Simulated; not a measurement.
# Nd4Fe8, r2SCAN: a self-consistent calculation at fixed positions

Program: an electronic-structure code (development build), plane waves with its own PAW datasets. The cell is a known structure type with other elements put in, at an estimated volume. It was generated, and needn't be a real material.

## Input

Lengths are in Å, energies in eV and positions fractional. Keys for the starting density, mixing and convergence are left out.

```yaml
crystal:
  lattice:
    - [0.0, 3.78735195, 3.78735195]
    - [7.57470389, 0.0, 7.57470389]
    - [3.78735195, 3.78735195, 0.0]
  atoms:
    - { symbol: Nd, position: [0.0, 0.0, 0.0], spin: 3.0 }
    - { symbol: Nd, position: [0.0, 0.5, 0.0], spin: -3.0 }
    - { symbol: Nd, position: [0.25, 0.125, 0.25], spin: 3.0 }
    - { symbol: Nd, position: [0.25, 0.625, 0.25], spin: -3.0 }
    - { symbol: Fe, position: [0.625, 0.3125, 0.625], spin: 4.0 }
    - { symbol: Fe, position: [0.625, 0.8125, 0.625], spin: -4.0 }
    - { symbol: Fe, position: [0.125, 0.3125, 0.625], spin: 4.0 }
    - { symbol: Fe, position: [0.125, 0.8125, 0.625], spin: -4.0 }
    - { symbol: Fe, position: [0.625, 0.3125, 0.125], spin: 4.0 }
    - { symbol: Fe, position: [0.625, 0.8125, 0.125], spin: -4.0 }
    - { symbol: Fe, position: [0.625, 0.0625, 0.625], spin: 4.0 }
    - { symbol: Fe, position: [0.625, 0.5625, 0.625], spin: -4.0 }
kpoints:
  mp_grid: { grid: [4, 2, 4], shift: [0.0, 0.0, 0.0] }
magnetization:
  spin_polarized: true
scf:
  occupations: { method: methfessel_paxton, width: 0.2597 }
hamiltonian:
  pseudopotentials: { kind: paw }
  xc: r2scan
basis:
  ecutwfc: 500
```

## Result

- Free energy: -65267.0031 eV per cell, -5438.9169 eV per atom (its zero depends on the PAW datasets)
- Energy extrapolated to zero smearing: -65267.0013 eV per cell
- Valence electrons: 184
- k-points at the start of the run: 20 (the crystal's symmetry wasn't imposed)
- Spin: collinear
- Total spin moment of the cell: about -2.9 μB

Electrons near each atom are the smooth valence density's integral over a sphere (radii in Å: Nd 1.40, Fe 1.40). The spheres may overlap, only waves up to 11 Å⁻¹ are summed, and the values aren't ionic charges. The spin moments are the program's own, from other spheres that don't overlap.

| Atom | Electrons | Spin moment, μB |
|---|---|---|
| Nd 1 | 11.72 | 3.69 |
| Nd 2 | 11.72 | 3.69 |
| Nd 3 | 11.72 | 3.69 |
| Nd 4 | 11.72 | 3.69 |
| Fe 5 | 15.48 | -2.73 |
| Fe 6 | 15.48 | -2.73 |
| Fe 7 | 15.48 | -2.73 |
| Fe 8 | 15.48 | -2.71 |
| Fe 9 | 15.48 | -2.71 |
| Fe 10 | 15.48 | -2.73 |
| Fe 11 | 15.48 | -2.72 |
| Fe 12 | 15.48 | -2.72 |

Long-wave Fourier components of the smooth valence density, as its integral over the cell times exp(-iG·r), in electrons:

| h k l | d, Å | Re | Im |
|---|---|---|---|
| 0 0 1 | 4.373 | -19.3 | 19.3 |
| 1 0 0 | 4.373 | -19.3 | 19.3 |
| 1 2 1 | 4.373 | -19.3 | -19.3 |
| 0 2 0 | 4.373 | -19.3 | 19.3 |
| 1 0 -1 | 2.678 | 22.4 | 0.00 |
| 1 2 2 | 2.678 | 22.4 | 0.00 |
| 2 2 1 | 2.678 | 22.4 | 0.00 |
| 0 2 -1 | 2.678 | 22.4 | 0.00 |
| 1 -2 0 | 2.678 | 22.4 | 0.00 |
| 1 4 1 | 2.678 | 22.4 | 0.00 |
| 2 2 2 | 2.284 | 35.1 | -35.1 |
| 1 0 2 | 2.284 | 35.1 | 35.1 |
| 2 0 1 | 2.284 | 35.1 | 35.1 |
| 0 2 2 | 2.284 | 35.1 | 35.1 |

This state isn't known to be the ground state. An open f shell has many self-consistent states, and a run often ends in a higher one.
